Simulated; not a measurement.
# Mn12Tb, PBE: a self-consistent calculation at fixed positions

Program: an electronic-structure code (development build), plane waves with its own PAW datasets. The cell is a known structure type with other elements put in, then strained and with its atoms displaced. It was generated, and needn't be a real material.

## Input

Lengths are in Å, energies in eV and positions fractional. Keys for the starting density, mixing and convergence are left out.

```yaml
crystal:
  lattice:
    - [-0.024883, -0.069947, 4.760151]
    - [4.363561, -4.28432, 2.420753]
    - [4.313373, 4.209249, -2.465676]
  atoms:
    - { symbol: Mn, position: [0.478367, 0.783996, 0.775385] }
    - { symbol: Mn, position: [0.264915, 0.219738, 0.76926] }
    - { symbol: Mn, position: [0.434006, 0.252745, 0.201048] }
    - { symbol: Mn, position: [0.650829, 0.821565, 0.213546] }
    - { symbol: Tb, position: [0.006377, 0.009847, 0.00113] }
    - { symbol: Mn, position: [0.479361, 0.992638, 0.499628] }
    - { symbol: Mn, position: [0.465574, 0.542071, 0.005824] }
    - { symbol: Mn, position: [0.974037, 0.999644, 0.479819] }
    - { symbol: Mn, position: [0.987615, 0.516134, 0.024987] }
    - { symbol: Mn, position: [0.988294, 0.380995, 0.332367] }
    - { symbol: Mn, position: [0.357178, 0.629826, 0.348618] }
    - { symbol: Mn, position: [0.053181, 0.647464, 0.689023] }
    - { symbol: Mn, position: [0.624226, 0.348689, 0.639214] }
kpoints:
  mp_grid: { grid: [5, 3, 3], shift: [0.0, 0.0, 0.5] }
magnetization:
  spin_polarized: false
scf:
  occupations: { method: fermi_dirac }
  lower_state_search: "off"
hamiltonian:
  pseudopotentials: { kind: paw }
  xc: pbe
basis:
  ecutwfc: 420
```

## Result

- Free energy: -56721.6732 eV per cell, -4363.2056 eV per atom (its zero depends on the PAW datasets)
- Energy extrapolated to zero smearing: -56721.0032 eV per cell
- Valence electrons: 199
- k-points at the start of the run: 23
- Spin: not polarised

Electrons near each atom are the smooth valence density's integral over a sphere (radii in Å: Mn 1.40, Tb 1.40). The spheres may overlap, only waves up to 11 Å⁻¹ are summed, and the values aren't ionic charges.

| Atom | Electrons |
|---|---|
| Mn 1 | 14.94 |
| Mn 2 | 14.67 |
| Mn 3 | 15.03 |
| Mn 4 | 14.91 |
| Tb 5 | 17.03 |
| Mn 6 | 15.00 |
| Mn 7 | 15.32 |
| Mn 8 | 14.93 |
| Mn 9 | 15.28 |
| Mn 10 | 14.68 |
| Mn 11 | 14.75 |
| Mn 12 | 14.79 |
| Mn 13 | 14.55 |

Long-wave Fourier components of the smooth valence density, as its integral over the cell times exp(-iG·r), in electrons:

| h k l | d, Å | Re | Im |
|---|---|---|---|
| 0 1 0 | 6.097 | -7.19 | 3.62 |
| 0 0 1 | 5.989 | -0.95 | -3.60 |
| 0 1 1 | 4.338 | -17.6 | 6.87 |
| 0 1 -1 | 4.210 | -13.6 | 0.97 |
| 1 1 -1 | 4.197 | -3.42 | -8.86 |
| 1 0 -1 | 4.191 | -1.95 | -3.68 |
| 1 1 0 | 4.153 | -3.46 | -0.35 |
| 1 0 0 | 4.091 | -9.67 | -14.7 |
| 0 2 0 | 3.048 | 9.51 | 1.05 |
| 1 0 -2 | 3.017 | 10.2 | 1.21 |
| 1 2 0 | 3.015 | 7.64 | -0.19 |
| 1 2 -1 | 3.009 | 8.07 | 5.15 |
| 1 -1 -1 | 3.003 | 2.60 | 6.19 |
| 1 1 -2 | 2.997 | 13.6 | -5.64 |

This state isn't known to be the ground state.
